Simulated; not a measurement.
# Ga4CaBaO8, a composed functional: a self-consistent calculation at fixed positions

Program: an electronic-structure code (development build), plane waves with its own PAW datasets. The cell is a slab in vacuum. It was generated, and needn't be a real material.

## Input

Lengths are in Å, energies in eV and positions fractional. Keys for the starting density, mixing and convergence are left out.

```yaml
crystal:
  lattice:
    - [6.982545, 0.0, 0.0]
    - [-2.065946, -6.334614, 0.0]
    - [0.0, 0.0, 20.54019362]
  atoms:
    - { symbol: Ga, position: [0.33392, 0.219928, 0.50057533] }
    - { symbol: Ga, position: [0.499659, 0.895317, 0.42093287] }
    - { symbol: Ga, position: [0.747188, 0.64498, 0.50346232] }
    - { symbol: Ga, position: [0.077063, 0.469717, 0.42491023] }
    - { symbol: Ca, position: [0.308312, 0.664146, 0.56967983] }
    - { symbol: Ba, position: [0.812018, 0.16802, 0.58617722] }
    - { symbol: O, position: [0.436534, 0.167738, 0.41382278] }
    - { symbol: O, position: [0.343176, 0.057637, 0.57128984] }
    - { symbol: O, position: [0.839504, 0.567931, 0.41824742] }
    - { symbol: O, position: [0.941192, 0.627756, 0.56962586] }
    - { symbol: O, position: [0.259685, 0.725569, 0.4533684] }
    - { symbol: O, position: [0.531872, 0.440123, 0.53281277] }
    - { symbol: O, position: [0.087601, 0.273386, 0.4908751] }
    - { symbol: O, position: [0.705437, 0.906961, 0.49177485] }
kpoints:
  mp_grid: { grid: [3, 3, 1], shift: [0.5, 0.0, 0.0] }
magnetization:
  spin_polarized: false
scf:
  occupations: { method: fermi_dirac, width: 0.0814 }
  lower_state_search: "off"
hamiltonian:
  pseudopotentials: { kind: paw }
  xc: { exchange: rpw86, correlation: pbe }
efield:
  axis: 3
  dipole_correction: true
basis:
  ecutwfc: 420
```

## Result

- Free energy: -27681.8599 eV per cell, -1977.2757 eV per atom (its zero depends on the PAW datasets)
- Energy extrapolated to zero smearing: -27681.8429 eV per cell
- Valence electrons: 120
- k-points at the start of the run: 5
- Spin: not polarised

Electrons near each atom are the smooth valence density's integral over a sphere (radii in Å: Ga 1.40, Ca 1.40, Ba 1.40, O 0.95). The spheres may overlap, only waves up to 11 Å⁻¹ are summed, and the values aren't ionic charges.

| Atom | Electrons |
|---|---|
| Ga 1 | 13.18 |
| Ga 2 | 12.25 |
| Ga 3 | 12.97 |
| Ga 4 | 12.37 |
| Ca 5 | 8.33 |
| Ba 6 | 7.30 |
| O 7 | 5.51 |
| O 8 | 5.58 |
| O 9 | 5.53 |
| O 10 | 5.54 |
| O 11 | 5.66 |
| O 12 | 5.77 |
| O 13 | 5.66 |
| O 14 | 5.63 |

Long-wave Fourier components of the smooth valence density, as the integral over the cell of the density times exp(-iG·r), in electrons:

| h k l | d, Å | Re | Im |
|---|---|---|---|
| 0 0 1 | 20.540 | -110 | -4.66 |
| 0 0 2 | 10.270 | 84.7 | 8.14 |
| 0 0 3 | 6.847 | -50.7 | -9.46 |
| 1 0 0 | 6.638 | -10.2 | -6.85 |
| 0 1 0 | 6.335 | -10.9 | 3.84 |
| 1 0 1 | 6.317 | 7.58 | 8.27 |
| 1 0 -1 | 6.317 | 11.8 | 4.42 |
| 0 1 1 | 6.053 | 12.6 | -2.13 |
| 0 1 -1 | 6.053 | 8.62 | -4.94 |
| 1 0 2 | 5.575 | -4.79 | -7.44 |
| 1 0 -2 | 5.575 | -11.8 | -2.07 |
| 1 -1 0 | 5.516 | -10.9 | -3.09 |
| 0 1 2 | 5.391 | -12.9 | 0.46 |
| 0 1 -2 | 5.391 | -6.28 | 4.54 |

This state isn't known to be the ground state.
